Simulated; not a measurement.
# Ni3Se2Ge2, r2SCAN: a self-consistent calculation at fixed positions

Program: an electronic-structure code (development build), plane waves with its own PAW datasets. The cell is a known structure type with other elements put in, at an estimated volume. It was generated, and needn't be a real material.

## Input

Lengths are in Å, energies in eV and positions fractional. Keys for the starting density, mixing and convergence are left out.

```yaml
crystal:
  lattice:
    - [2.656332, 4.600898, 0.0]
    - [-2.656332, 4.600898, 0.0]
    - [0.0, -3.067265, 4.50423]
  atoms:
    - { symbol: Ni, position: [0.0, 0.0, 0.5] }
    - { symbol: Ni, position: [0.5, 0.0, 0.5] }
    - { symbol: Ni, position: [0.0, 0.5, 0.5] }
    - { symbol: Se, position: [0.2809, 0.2809, 0.8427] }
    - { symbol: Se, position: [0.7191, 0.7191, 0.1573] }
    - { symbol: Ge, position: [0.5, 0.5, 0.5] }
    - { symbol: Ge, position: [0.0, 0.0, 0.0] }
kpoints:
  mp_grid: { grid: [4, 4, 4], shift: [0.0, 0.0, 0.5] }
magnetization:
  spin_polarized: false
scf:
  occupations: { method: gaussian, width: 0.0122 }
  lower_state_search: "off"
hamiltonian:
  pseudopotentials: { kind: paw }
  xc: r2scan
basis:
  ecutwfc: 500
```

## Result

- Free energy: -37098.3339 eV per cell, -5299.7620 eV per atom (its zero depends on the PAW datasets)
- Energy extrapolated to zero smearing: -37098.3339 eV per cell
- Valence electrons: 114
- k-points at the start of the run: 10
- Spin: not polarised

Electrons near each atom are the smooth valence density's integral over a sphere (radii in Å: Ni 1.38, Se 1.40, Ge 1.40). The spheres may overlap, only waves up to 11 Å⁻¹ are summed, and the values aren't ionic charges.

| Atom | Electrons |
|---|---|
| Ni 1 | 18.18 |
| Ni 2 | 18.18 |
| Ni 3 | 18.18 |
| Se 4 | 15.52 |
| Se 5 | 15.52 |
| Ge 6 | 12.77 |
| Ge 7 | 12.72 |

Long-wave Fourier components of the smooth valence density, as its integral over the cell times exp(-iG·r), in electrons:

| h k l | d, Å | Re | Im |
|---|---|---|---|
| 0 0 1 | 4.504 | -32.7 | 0.00 |
| 0 1 0 | 4.355 | 10.6 | 0.00 |
| 1 0 0 | 4.355 | 10.6 | 0.00 |
| 1 1 -1 | 4.355 | 10.6 | 0.00 |
| 0 1 -1 | 3.803 | -16.3 | 0.00 |
| 1 0 -1 | 3.803 | -16.3 | 0.00 |
| 1 1 0 | 3.803 | -16.3 | 0.00 |
| 0 1 1 | 2.723 | 19.7 | 0.00 |
| 1 0 1 | 2.723 | 19.7 | 0.00 |
| 1 1 -2 | 2.723 | 19.7 | 0.00 |
| 1 -1 0 | 2.656 | 25.0 | 0.00 |
| 1 2 -1 | 2.656 | 25.0 | 0.00 |
| 2 1 -1 | 2.656 | 25.0 | 0.00 |
| 0 1 -2 | 2.330 | -3.20 | 0.00 |

This state isn't known to be the ground state.
